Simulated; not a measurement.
# RhMn3N, PBE: a self-consistent calculation at fixed positions

Program: an electronic-structure code (development build), plane waves with its own PAW datasets. The cell is a known structure type with other elements put in, then strained and with its atoms displaced. It was generated, and needn't be a real material.

## Input

Lengths are in Å, energies in eV and positions fractional. Keys for the starting density, mixing and convergence are left out.

```yaml
crystal:
  lattice:
    - [3.977366, 0.001275, -0.000623]
    - [0.001275, 3.981997, -0.001054]
    - [-0.000623, -0.001054, 3.976006]
  atoms:
    - { symbol: Rh, position: [0.004673, 0.98886, 0.001858] }
    - { symbol: Mn, position: [0.002367, 0.505568, 0.506962] }
    - { symbol: Mn, position: [0.493732, 0.985101, 0.499657] }
    - { symbol: Mn, position: [0.495781, 0.507415, 0.000722] }
    - { symbol: "N", position: [0.491672, 0.492609, 0.500237] }
kpoints:
  mp_grid: { grid: [5, 5, 5], shift: [0.5, 0.0, 0.5] }
magnetization:
  spin_polarized: false
scf:
  occupations: { method: fermi_dirac }
  lower_state_search: "off"
hamiltonian:
  pseudopotentials: { kind: paw }
  xc: pbe
basis:
  ecutwfc: 420
```

## Result

- Free energy: -18482.9371 eV per cell, -3696.5874 eV per atom (its zero depends on the PAW datasets)
- Energy extrapolated to zero smearing: -18482.7843 eV per cell
- Valence electrons: 67
- k-points at the start of the run: 63
- Spin: not polarised

Electrons near each atom are the smooth valence density's integral over a sphere (radii in Å: Rh 1.40, Mn 1.40, N 1.02). The spheres may overlap, only waves up to 11 Å⁻¹ are summed, and the values aren't ionic charges.

| Atom | Electrons |
|---|---|
| Rh 1 | 16.08 |
| Mn 2 | 14.76 |
| Mn 3 | 14.75 |
| Mn 4 | 14.75 |
| N 5 | 5.05 |

Long-wave Fourier components of the smooth valence density, as its integral over the cell times exp(-iG·r), in electrons:

| h k l | d, Å | Re | Im |
|---|---|---|---|
| 0 1 0 | 3.982 | -3.00 | 2.85 |
| 1 0 0 | 3.977 | -2.93 | -1.56 |
| 0 0 1 | 3.976 | -2.93 | 0.30 |
| 1 1 0 | 2.815 | 3.31 | -0.30 |
| 0 1 -1 | 2.814 | 3.24 | 0.57 |
| 1 -1 0 | 2.813 | 3.17 | 0.10 |
| 0 1 1 | 2.813 | 3.23 | -0.51 |
| 1 0 -1 | 2.812 | 3.22 | -0.23 |
| 1 0 1 | 2.812 | 3.22 | 0.54 |
| 1 1 -1 | 2.298 | 30.9 | 1.09 |
| 1 1 1 | 2.297 | 30.9 | 0.12 |
| 1 -1 1 | 2.297 | 30.9 | -0.97 |
| 1 -1 -1 | 2.296 | 30.9 | -0.01 |
| 0 2 0 | 1.991 | 30.6 | 1.30 |

This state isn't known to be the ground state.
